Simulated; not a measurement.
# Lu2H4, a composed functional: a self-consistent calculation at fixed positions

Program: an electronic-structure code (development build), plane waves with its own PAW datasets. The cell is strained, with displaced atoms. It was generated, and needn't be a real material.

## Input

Lengths are in Å, energies in eV and positions fractional. Keys for the starting density, mixing and convergence are left out.

```yaml
crystal:
  lattice:
    - [-2.401871, -0.059995, 2.430978]
    - [2.493087, -0.005472, 2.522194]
    - [0.054523, 5.288739, -0.065467]
  atoms:
    - { symbol: Lu, position: [0.011734, 0.026727, 0.999949] }
    - { symbol: Lu, position: [0.489913, 0.495772, 0.496492] }
    - { symbol: H, position: [0.012334, 0.493768, 0.244959] }
    - { symbol: H, position: [0.501066, 0.005627, 0.73891] }
    - { symbol: H, position: [0.011114, 0.523319, 0.757754] }
    - { symbol: H, position: [0.466733, 0.002453, 0.24384] }
kpoints:
  mp_grid: { grid: [3, 3, 2], shift: [0, 0, 0] }
magnetization:
  spin_polarized: false
scf:
  occupations: { method: cold, width: 0.0206 }
hamiltonian:
  pseudopotentials: { kind: paw }
  xc: { exchange: pbe, correlation: pbe, exx: { coeff: 0.089 } }
basis:
  ecutwfc: 420
```

## Result

The hybrid ran on the mesh above. Its free energy and density were then corrected to a 5×5×4 mesh, by adding the change that a PBE run showed between the two meshes.

- Free energy: -29530.4009 eV per cell, -4921.7335 eV per atom (its zero depends on the PAW datasets)
- Valence electrons: 54
- k-points at the start of the run: 10
- Spin: not polarised

Electrons near each atom are the smooth valence density's integral over a sphere (radii in Å: Lu 1.40, H 0.66). The spheres may overlap, only waves up to 11 Å⁻¹ are summed, and the values aren't ionic charges.

| Atom | Electrons |
|---|---|
| Lu 1 | 22.96 |
| Lu 2 | 22.93 |
| H 3 | 0.71 |
| H 4 | 0.70 |
| H 5 | 0.70 |
| H 6 | 0.71 |

Long-wave Fourier components of the smooth valence density, as its integral over the cell times exp(-iG·r), in electrons:

| h k l | d, Å | Re | Im |
|---|---|---|---|
| 0 0 1 | 5.286 | 0.05 | -0.47 |
| 0 1 0 | 3.546 | -0.24 | -3.61 |
| 1 0 0 | 3.416 | 0.01 | -2.83 |
| 0 1 -1 | 2.949 | 33.8 | -2.77 |
| 0 1 1 | 2.941 | 33.4 | -1.99 |
| 1 0 -1 | 2.914 | 33.9 | -0.55 |
| 1 0 1 | 2.826 | 32.8 | 0.17 |
| 0 0 2 | 2.643 | 29.1 | 0.59 |
| 1 1 0 | 2.475 | 27.4 | -2.21 |
| 1 -1 0 | 2.446 | 27.5 | 1.84 |
| 1 1 -1 | 2.264 | -0.16 | -4.34 |
| 1 -1 -1 | 2.239 | -0.09 | 1.12 |
| 1 1 1 | 2.219 | -0.58 | -4.84 |
| 1 -1 1 | 2.201 | -0.07 | 0.48 |

This state isn't known to be the ground state.
